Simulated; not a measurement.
# AgPt9Bi6, a composed functional: a self-consistent calculation at fixed positions

Program: an electronic-structure code (development build), plane waves with its own PAW datasets. The cell is a known structure type with other elements put in, at an estimated volume, with no exact symmetry. It was generated, and needn't be a real material.

## Input

Lengths are in Å, energies in eV and positions fractional. Keys for the starting density, mixing and convergence are left out.

```yaml
crystal:
  lattice:
    - [-0.00084926, 3.80493612, 0.00124552]
    - [6.52035602, -1.90392066, 0.00317403]
    - [1.80356649, -0.00490441, -13.76270634]
  atoms:
    - { symbol: Ag, position: [0.538097, 0.014577, 0.490662] }
    - { symbol: Pt, position: [0.078574, 0.1657, 0.780406] }
    - { symbol: Pt, position: [0.852648, 0.821099, 0.228848] }
    - { symbol: Pt, position: [0.248404, 0.415006, 0.139245] }
    - { symbol: Pt, position: [0.838218, 0.592708, 0.889927] }
    - { symbol: Bi, position: [0.474665, 0.919466, 0.807249] }
    - { symbol: Bi, position: [0.614488, 0.134373, 0.184211] }
    - { symbol: Bi, position: [0.117798, 0.303795, 0.919025] }
    - { symbol: Bi, position: [0.86409, 0.686039, 0.062144] }
    - { symbol: Pt, position: [0.100102, 0.278483, 0.535148] }
    - { symbol: Pt, position: [0.873808, 0.712144, 0.456238] }
    - { symbol: Pt, position: [0.4884, 0.003812, 0.991257] }
    - { symbol: Bi, position: [0.241296, 0.488178, 0.3753] }
    - { symbol: Bi, position: [0.687021, 0.493347, 0.63844] }
    - { symbol: Pt, position: [0.331476, 0.757285, 0.662381] }
    - { symbol: Pt, position: [0.628768, 0.239571, 0.332097] }
kpoints:
  mp_grid: { grid: [5, 3, 2], shift: [0.0, 0.5, 0.0] }
magnetization:
  spin_polarized: false
scf:
  occupations: { method: fermi_dirac }
  lower_state_search: "off"
hamiltonian:
  pseudopotentials: { kind: paw }
  xc: { exchange: { pbe: 0.47, rpbe: 0.53 }, correlation: lda }
basis:
  ecutwfc: 420
```

## Result

- Free energy: -196250.6542 eV per cell, -12265.6659 eV per atom (its zero depends on the PAW datasets)
- Energy extrapolated to zero smearing: -196250.5363 eV per cell
- Valence electrons: 271
- k-points at the start of the run: 16
- Spin: not polarised

Electrons near each atom are the smooth valence density's integral over a sphere (radii in Å: Ag 1.40, Pt 1.40, Bi 1.40). The spheres may overlap, only waves up to 11 Å⁻¹ are summed, and the values aren't ionic charges.

| Atom | Electrons |
|---|---|
| Ag 1 | 18.27 |
| Pt 2 | 17.59 |
| Pt 3 | 17.02 |
| Pt 4 | 17.16 |
| Pt 5 | 17.22 |
| Bi 6 | 13.34 |
| Bi 7 | 13.37 |
| Bi 8 | 13.38 |
| Bi 9 | 13.09 |
| Pt 10 | 17.14 |
| Pt 11 | 16.99 |
| Pt 12 | 17.11 |
| Bi 13 | 13.15 |
| Bi 14 | 12.99 |
| Pt 15 | 17.24 |
| Pt 16 | 17.48 |

Long-wave Fourier components of the smooth valence density, as its integral over the cell times exp(-iG·r), in electrons:

| h k l | d, Å | Re | Im |
|---|---|---|---|
| 0 0 1 | 13.764 | -5.15 | -1.15 |
| 0 0 2 | 6.882 | 11.1 | 7.66 |
| 0 1 0 | 6.465 | 1.18 | -5.94 |
| 0 1 1 | 6.167 | -4.50 | 6.41 |
| 0 1 -1 | 5.580 | 11.4 | -3.06 |
| 0 1 2 | 5.049 | 7.60 | 8.88 |
| 0 0 3 | 4.588 | -24.6 | 3.06 |
| 0 1 -2 | 4.434 | -15.7 | -1.89 |
| 0 1 3 | 3.993 | -9.35 | 8.10 |
| 1 -1 0 | 3.651 | -12.6 | 4.40 |
| 1 0 0 | 3.650 | -3.03 | 9.12 |
| 1 -1 -1 | 3.562 | 13.9 | -0.24 |
| 1 0 1 | 3.560 | 26.6 | 5.39 |
| 0 1 -3 | 3.532 | -23.9 | 14.1 |

This state isn't known to be the ground state.
